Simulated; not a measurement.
# SbLa, HSE06: a self-consistent calculation at fixed positions

Program: an electronic-structure code (development build), plane waves with its own PAW datasets. The cell is a known structure type with other elements put in, at an estimated volume. It was generated, and needn't be a real material.

## Input

Lengths are in Å, energies in eV and positions fractional. Keys for the starting density, mixing and convergence are left out.

```yaml
crystal:
  lattice:
    - [3.917246, 0.0, 0.0]
    - [0.0, 3.917246, 0.0]
    - [0.0, 0.0, 3.917246]
  atoms:
    - { symbol: Sb, position: [0.0, 0.0, 0.0] }
    - { symbol: La, position: [0.5, 0.5, 0.5] }
kpoints:
  mp_grid: { grid: [3, 3, 3], shift: [0, 0, 0] }
magnetization:
  spin_polarized: false
scf:
  occupations: { method: fermi_dirac, width: 0.0959 }
hamiltonian:
  pseudopotentials: { kind: paw }
  xc: hse06
basis:
  ecutwfc: 420
```

## Result

The hybrid ran on the mesh above. Its free energy and density were then corrected to a 5×5×5 mesh, by adding the change that a PBE run showed between the two meshes.

- Free energy: -12745.5299 eV per cell, -6372.7649 eV per atom (its zero depends on the PAW datasets)
- Valence electrons: 26
- k-points at the start of the run: 4
- Spin: not polarised

Electrons near each atom are the smooth valence density's integral over a sphere (radii in Å: Sb 1.40, La 1.40). The spheres may overlap, only waves up to 11 Å⁻¹ are summed, and the values aren't ionic charges.

| Atom | Electrons |
|---|---|
| Sb 1 | 13.24 |
| La 2 | 8.15 |

Long-wave Fourier components of the smooth valence density, as the integral over the cell of the density times exp(-iG·r), in electrons:

| h k l | d, Å | Re | Im |
|---|---|---|---|
| 0 0 1 | 3.917 | 5.13 | 0.00 |
| 0 1 0 | 3.917 | 5.13 | 0.00 |
| 1 0 0 | 3.917 | 5.13 | 0.00 |
| 0 1 1 | 2.770 | 11.7 | 0.00 |
| 0 1 -1 | 2.770 | 11.7 | 0.00 |
| 1 0 1 | 2.770 | 11.7 | 0.00 |
| 1 0 -1 | 2.770 | 11.7 | 0.00 |
| 1 1 0 | 2.770 | 11.7 | 0.00 |
| 1 -1 0 | 2.770 | 11.7 | 0.00 |
| 1 1 1 | 2.262 | 4.43 | 0.00 |
| 1 1 -1 | 2.262 | 4.43 | 0.00 |
| 1 -1 1 | 2.262 | 4.43 | 0.00 |
| 1 -1 -1 | 2.262 | 4.43 | 0.00 |
| 0 0 2 | 1.959 | 6.85 | 0.00 |

This state isn't known to be the ground state.
